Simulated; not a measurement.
# Cd2MnGeSe4, r2SCAN with spin-orbit coupling: a self-consistent calculation at fixed positions

Program: an electronic-structure code (development build), plane waves with its own PAW datasets. The cell is a known structure type with other elements put in, at an estimated volume. It was generated, and needn't be a real material.

## Input

Lengths are in Å, energies in eV and positions fractional. Keys for the starting density, mixing and convergence are left out.

```yaml
crystal:
  lattice:
    - [-3.957239, 3.957239, 3.280659]
    - [3.957239, -3.957239, 3.280659]
    - [3.957239, 3.957239, -3.280659]
  atoms:
    - { symbol: Cd, position: [0.5, 0.0, 0.5] }
    - { symbol: Cd, position: [0.0, 0.5, 0.5] }
    - { symbol: Mn, position: [0.5, 0.5, 0.0] }
    - { symbol: Ge, position: [0.0, 0.0, 0.0] }
    - { symbol: Se, position: [0.40448, 0.40448, 0.34576] }
    - { symbol: Se, position: [0.59552, 0.94128, 0.0] }
    - { symbol: Se, position: [0.05872, 0.05872, 0.65424] }
    - { symbol: Se, position: [0.94128, 0.59552, 0.0] }
kpoints:
  mp_grid: { grid: [4, 4, 3], shift: [0.5, 0.5, 0.5] }
magnetization:
  noncollinear: true
  spin_orbit: true
scf:
  occupations: { method: fermi_dirac }
hamiltonian:
  pseudopotentials: { kind: paw_fr }
  xc: r2scan
basis:
  ecutwfc: 500
```

## Result

- Free energy: -46621.4321 eV per cell, -5827.6790 eV per atom (its zero depends on the PAW datasets)
- Energy extrapolated to zero smearing: -46621.3053 eV per cell
- Valence electrons: 133
- k-points at the start of the run: 16
- Spin: spinor wavefunctions, with every site's spin moment under 0.01 μB

Electrons near each atom are the smooth valence density's integral over a sphere (radii in Å: Cd 1.40, Mn 1.40, Ge 1.40, Se 1.40). The spheres may overlap, only waves up to 11 Å⁻¹ are summed, and the values aren't ionic charges.

| Atom | Electrons |
|---|---|
| Cd 1 | 18.48 |
| Cd 2 | 18.48 |
| Mn 3 | 14.03 |
| Ge 4 | 12.92 |
| Se 5 | 14.95 |
| Se 6 | 14.95 |
| Se 7 | 14.95 |
| Se 8 | 14.95 |

Long-wave Fourier components of the smooth valence density, as its integral over the cell times exp(-iG·r), in electrons:

| h k l | d, Å | Re | Im |
|---|---|---|---|
| 0 0 1 | 5.596 | 2.65 | 0.00 |
| 1 -1 0 | 5.596 | 2.65 | 0.00 |
| 0 1 0 | 5.051 | 1.92 | 0.00 |
| 0 1 -1 | 5.051 | 1.92 | 0.00 |
| 1 0 0 | 5.051 | 1.92 | 0.00 |
| 1 0 -1 | 5.051 | 1.92 | 0.00 |
| 1 -1 -1 | 3.957 | 25.5 | 0.00 |
| 1 -1 1 | 3.957 | 25.5 | 0.00 |
| 1 1 -1 | 3.281 | 4.50 | 0.00 |
| 0 1 1 | 3.115 | -2.16 | 32.3 |
| 1 -2 0 | 3.115 | -2.16 | 32.3 |
| 2 -1 -1 | 3.115 | -2.16 | -32.3 |
| 0 1 -2 | 3.115 | -2.16 | 32.3 |
| 1 0 1 | 3.115 | -2.16 | 32.3 |

A later search on this cell and these settings reached a state 450 meV per atom lower, so the state above isn't the ground state.
